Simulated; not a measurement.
# Hg2Na, r2SCAN: a self-consistent calculation at fixed positions

Program: an electronic-structure code (development build), plane waves with its own PAW datasets. The cell matches entry 2310236 of the Crystallography Open Database, at 0.985 times its volume per atom.

## Input

Lengths are in Å, energies in eV and positions fractional. Keys for the starting density, mixing and convergence are left out.

```yaml
crystal:
  lattice:
    - [5.00445038, 0.0, 0.0]
    - [-2.50222519, 4.33397941, 0.0]
    - [0.0, 0.0, 3.21463044]
  atoms:
    - { symbol: Hg, position: [0.3333, 0.6667, 0.5] }
    - { symbol: Hg, position: [0.6666, 0.3333, 0.5] }
    - { symbol: Na, position: [0.0, 0.0, 0.0] }
kpoints:
  mp_grid: { grid: [4, 4, 6], shift: [0.0, 0.0, 0.0] }
magnetization:
  spin_polarized: false
scf:
  occupations: { method: tetrahedron }
  lower_state_search: "off"
hamiltonian:
  pseudopotentials: { kind: paw }
  xc: r2scan
basis:
  ecutwfc: 500
```

## Result

- Free energy: -29145.1090 eV per cell, -9715.0363 eV per atom (its zero depends on the PAW datasets)
- Valence electrons: 49
- k-points at the start of the run: 28
- Spin: not polarised

Electrons near each atom are the smooth valence density's integral over a sphere (radii in Å: Hg 1.40, Na 1.40). The spheres may overlap, only waves up to 11 Å⁻¹ are summed, and the values aren't ionic charges.

| Atom | Electrons |
|---|---|
| Hg 1 | 18.62 |
| Hg 2 | 18.62 |
| Na 3 | 8.26 |

Long-wave Fourier components of the smooth valence density, as its integral over the cell times exp(-iG·r), in electrons:

| h k l | d, Å | Re | Im |
|---|---|---|---|
| 1 0 0 | 4.334 | -8.27 | 0.00 |
| 1 -1 0 | 4.334 | -8.27 | 0.00 |
| 0 1 0 | 4.334 | -8.26 | 0.00 |
| 0 0 1 | 3.215 | -19.6 | 0.00 |
| 1 0 1 | 2.582 | 17.1 | 0.00 |
| 1 0 -1 | 2.582 | 17.1 | 0.00 |
| 1 -1 1 | 2.582 | 17.1 | 0.00 |
| 1 -1 -1 | 2.582 | 17.1 | 0.00 |
| 0 1 1 | 2.582 | 17.1 | 0.00 |
| 0 1 -1 | 2.582 | 17.1 | 0.00 |
| 2 -1 0 | 2.502 | 27.0 | 0.01 |
| 1 1 0 | 2.502 | 27.0 | 0.01 |
| 1 -2 0 | 2.502 | 27.0 | 0.01 |
| 2 0 0 | 2.167 | -3.11 | -0.01 |

This state isn't known to be the ground state.
